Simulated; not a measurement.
# Li4Te2, a composed functional: a self-consistent calculation at fixed positions

Program: an electronic-structure code (development build), plane waves with its own PAW datasets. The cell is strained, with displaced atoms. It was generated, and needn't be a real material.

## Input

Lengths are in Å, energies in eV and positions fractional. Keys for the starting density, mixing and convergence are left out.

```yaml
crystal:
  lattice:
    - [-3.486185, 6.44386, 3.246279]
    - [3.284923, -0.146546, 3.338109]
    - [3.144716, 3.054366, -0.006339]
  atoms:
    - { symbol: Li, position: [0.049698, 0.459454, 0.253852] }
    - { symbol: Li, position: [0.612149, 0.928733, 0.235008] }
    - { symbol: Li, position: [0.370393, 0.170626, 0.729233] }
    - { symbol: Li, position: [0.849118, 0.615444, 0.691744] }
    - { symbol: Te, position: [0.986064, 0.993478, 0.931336] }
    - { symbol: Te, position: [0.546449, 0.561941, 0.951434] }
kpoints:
  mp_grid: { grid: [3, 5, 5], shift: [0.5, 0.0, 0.0] }
magnetization:
  spin_polarized: false
scf:
  occupations: { method: fermi_dirac }
  lower_state_search: "off"
hamiltonian:
  pseudopotentials: { kind: paw }
  xc:
    exchange: { pbe: { weight: 1.0, kappa: 0.552, mu: 0.21 } }
    correlation: lda
basis:
  ecutwfc: 420
```

## Result

- Free energy: -14879.9511 eV per cell, -2479.9919 eV per atom (its zero depends on the PAW datasets)
- Energy extrapolated to zero smearing: -14879.9511 eV per cell
- Valence electrons: 44
- k-points at the start of the run: 38
- Spin: not polarised

Electrons near each atom are the smooth valence density's integral over a sphere (radii in Å: Li 1.40, Te 1.40). The spheres may overlap, only waves up to 11 Å⁻¹ are summed, and the values aren't ionic charges.

| Atom | Electrons |
|---|---|
| Li 1 | 2.83 |
| Li 2 | 2.76 |
| Li 3 | 2.47 |
| Li 4 | 2.93 |
| Te 5 | 14.33 |
| Te 6 | 14.34 |

Long-wave Fourier components of the smooth valence density, as the integral over the cell of the density times exp(-iG·r), in electrons:

| h k l | d, Å | Re | Im |
|---|---|---|---|
| 1 0 0 | 7.624 | 0.77 | 6.67 |
| 0 1 0 | 4.037 | 0.15 | 4.95 |
| 1 -1 0 | 3.883 | 21.3 | 0.58 |
| 0 1 1 | 3.852 | 0.30 | 5.64 |
| 2 0 0 | 3.812 | 22.0 | -3.56 |
| 1 0 1 | 3.782 | -1.33 | 4.55 |
| 0 0 1 | 3.662 | 19.8 | 7.85 |
| 1 1 1 | 3.651 | 21.1 | 2.16 |
| 1 1 0 | 3.318 | 10.7 | -4.51 |
| 1 -1 -1 | 3.258 | 12.8 | -8.06 |
| 2 0 1 | 3.168 | 11.4 | -0.64 |
| 2 -1 0 | 3.076 | -1.68 | 2.62 |
| 1 0 -1 | 2.966 | 0.15 | 2.46 |
| 2 1 1 | 2.923 | 0.15 | 13.1 |

This state isn't known to be the ground state.
